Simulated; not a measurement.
# Bi2In2Te2S3, HSE06: a self-consistent calculation at fixed positions

Program: an electronic-structure code (development build), plane waves with its own PAW datasets. The cell is a known structure type with other elements put in, at an estimated volume. It was generated, and needn't be a real material.

## Input

Lengths are in Å, energies in eV and positions fractional. Keys for the starting density, mixing and convergence are left out.

```yaml
crystal:
  lattice:
    - [2.090207, 3.620342, 0.0]
    - [-2.090207, 3.620342, 0.0]
    - [0.0, 0.0, 16.634844]
  atoms:
    - { symbol: Bi, position: [0.0, 0.0, 0.19477] }
    - { symbol: Bi, position: [0.0, 0.0, 0.80523] }
    - { symbol: In, position: [0.33333, 0.33334, 0.60123] }
    - { symbol: In, position: [0.66667, 0.66666, 0.39877] }
    - { symbol: Te, position: [0.33333, 0.33334, 0.9106] }
    - { symbol: Te, position: [0.66667, 0.66666, 0.0894] }
    - { symbol: S, position: [0.33333, 0.33334, 0.29817] }
    - { symbol: S, position: [0.66667, 0.66666, 0.70183] }
    - { symbol: S, position: [0.0, 0.0, 0.5] }
kpoints:
  mp_grid: { grid: [3, 3, 1], shift: [0, 0, 0] }
magnetization:
  spin_polarized: false
scf:
  occupations: { method: fermi_dirac, width: 0.0614 }
hamiltonian:
  pseudopotentials: { kind: paw }
  xc: hse06
basis:
  ecutwfc: 420
```

## Result

The hybrid ran on the mesh above. Its free energy and density were then corrected to a 5×5×1 mesh, by adding the change that a PBE run showed between the two meshes.

- Free energy: -52683.0325 eV per cell, -5853.6703 eV per atom (its zero depends on the PAW datasets)
- Valence electrons: 106
- k-points at the start of the run: 3
- Spin: not polarised

Electrons near each atom are the smooth valence density's integral over a sphere (radii in Å: Bi 1.40, In 1.40, Te 1.40, S 1.32). The spheres may overlap, only waves up to 11 Å⁻¹ are summed, and the values aren't ionic charges.

| Atom | Electrons |
|---|---|
| Bi 1 | 12.67 |
| Bi 2 | 12.67 |
| In 3 | 11.19 |
| In 4 | 11.19 |
| Te 5 | 14.09 |
| Te 6 | 14.09 |
| S 7 | 5.23 |
| S 8 | 5.23 |
| S 9 | 5.16 |

Long-wave Fourier components of the smooth valence density, as its integral over the cell times exp(-iG·r), in electrons:

| h k l | d, Å | Re | Im |
|---|---|---|---|
| 0 0 1 | 16.635 | 6.68 | 0.00 |
| 0 0 2 | 8.317 | -4.49 | 0.00 |
| 0 0 3 | 5.545 | -13.9 | 0.00 |
| 0 0 4 | 4.159 | -19.9 | 0.00 |
| 1 1 0 | 3.620 | -0.88 | 0.00 |
| 0 1 0 | 3.620 | -0.88 | 0.00 |
| 1 0 0 | 3.620 | -0.88 | 0.00 |
| 1 1 1 | 3.538 | -11.4 | 0.00 |
| 1 1 -1 | 3.538 | 14.8 | 0.00 |
| 0 1 1 | 3.538 | 14.8 | 0.00 |
| 0 1 -1 | 3.538 | -11.4 | 0.00 |
| 1 0 1 | 3.538 | 14.8 | 0.00 |
| 1 0 -1 | 3.538 | -11.4 | 0.00 |
| 0 0 5 | 3.327 | 4.84 | 0.00 |

This state isn't known to be the ground state.
